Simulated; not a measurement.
# Cd2O2I2H2, a composed functional: a self-consistent calculation at fixed positions

Program: an electronic-structure code (development build), plane waves with its own PAW datasets. The cell is a known structure type with other elements put in, then strained and with its atoms displaced. It was generated, and needn't be a real material.

## Input

Lengths are in Å, energies in eV and positions fractional. Keys for the starting density, mixing and convergence are left out.

```yaml
crystal:
  lattice:
    - [3.940565, 0.017838, -0.053353]
    - [-1.954834, 3.467653, 0.130311]
    - [-0.148939, 0.334055, 11.175196]
  atoms:
    - { symbol: Cd, position: [0.328502, 0.666177, 0.011296] }
    - { symbol: Cd, position: [0.663246, 0.340493, 0.506625] }
    - { symbol: O, position: [0.999396, 0.003745, 0.085059] }
    - { symbol: O, position: [0.004714, 0.999858, 0.591924] }
    - { symbol: I, position: [0.338197, 0.663595, 0.344726] }
    - { symbol: I, position: [0.677911, 0.343134, 0.842445] }
    - { symbol: H, position: [0.989191, 0.995239, 0.177365] }
    - { symbol: H, position: [0.002684, 0.000109, 0.680651] }
kpoints:
  mp_grid: { grid: [5, 5, 2], shift: [0.0, 0.5, 0.5] }
magnetization:
  spin_polarized: false
scf:
  occupations: { method: fermi_dirac }
  lower_state_search: "off"
hamiltonian:
  pseudopotentials: { kind: paw }
  xc: { exchange: r2scan, correlation: pbesol }
basis:
  ecutwfc: 500
```

## Result

- Free energy: -32803.6154 eV per cell, -4100.4519 eV per atom (its zero depends on the PAW datasets)
- Energy extrapolated to zero smearing: -32803.6154 eV per cell
- Valence electrons: 88
- k-points at the start of the run: 25
- Spin: not polarised

Electrons near each atom are the smooth valence density's integral over a sphere (radii in Å: Cd 1.40, O 0.95, I 1.40, H 0.66). The spheres may overlap, only waves up to 11 Å⁻¹ are summed, and the values aren't ionic charges.

| Atom | Electrons |
|---|---|
| Cd 1 | 18.47 |
| Cd 2 | 18.48 |
| O 3 | 5.74 |
| O 4 | 5.77 |
| I 5 | 15.19 |
| I 6 | 15.18 |
| H 7 | 0.91 |
| H 8 | 0.99 |

Long-wave Fourier components of the smooth valence density, as its integral over the cell times exp(-iG·r), in electrons:

| h k l | d, Å | Re | Im |
|---|---|---|---|
| 0 0 1 | 11.157 | -0.07 | -0.18 |
| 0 0 2 | 5.579 | 27.6 | 11.4 |
| 0 0 3 | 3.719 | 0.33 | -1.90 |
| 0 1 0 | 3.472 | -16.4 | 0.47 |
| 1 0 0 | 3.441 | -14.4 | 0.08 |
| 1 -1 0 | 3.412 | -13.9 | -0.33 |
| 0 1 1 | 3.373 | 17.4 | 14.0 |
| 1 -1 -1 | 3.312 | -18.8 | 14.5 |
| 1 0 1 | 3.294 | -15.8 | -12.7 |
| 1 0 -1 | 3.283 | 18.4 | -14.9 |
| 0 1 -1 | 3.260 | -16.0 | 13.8 |
| 1 -1 1 | 3.215 | 15.8 | 14.2 |
| 0 1 2 | 3.030 | -6.04 | -17.3 |
| 1 -1 -2 | 2.982 | -5.95 | 15.9 |

This state isn't known to be the ground state.
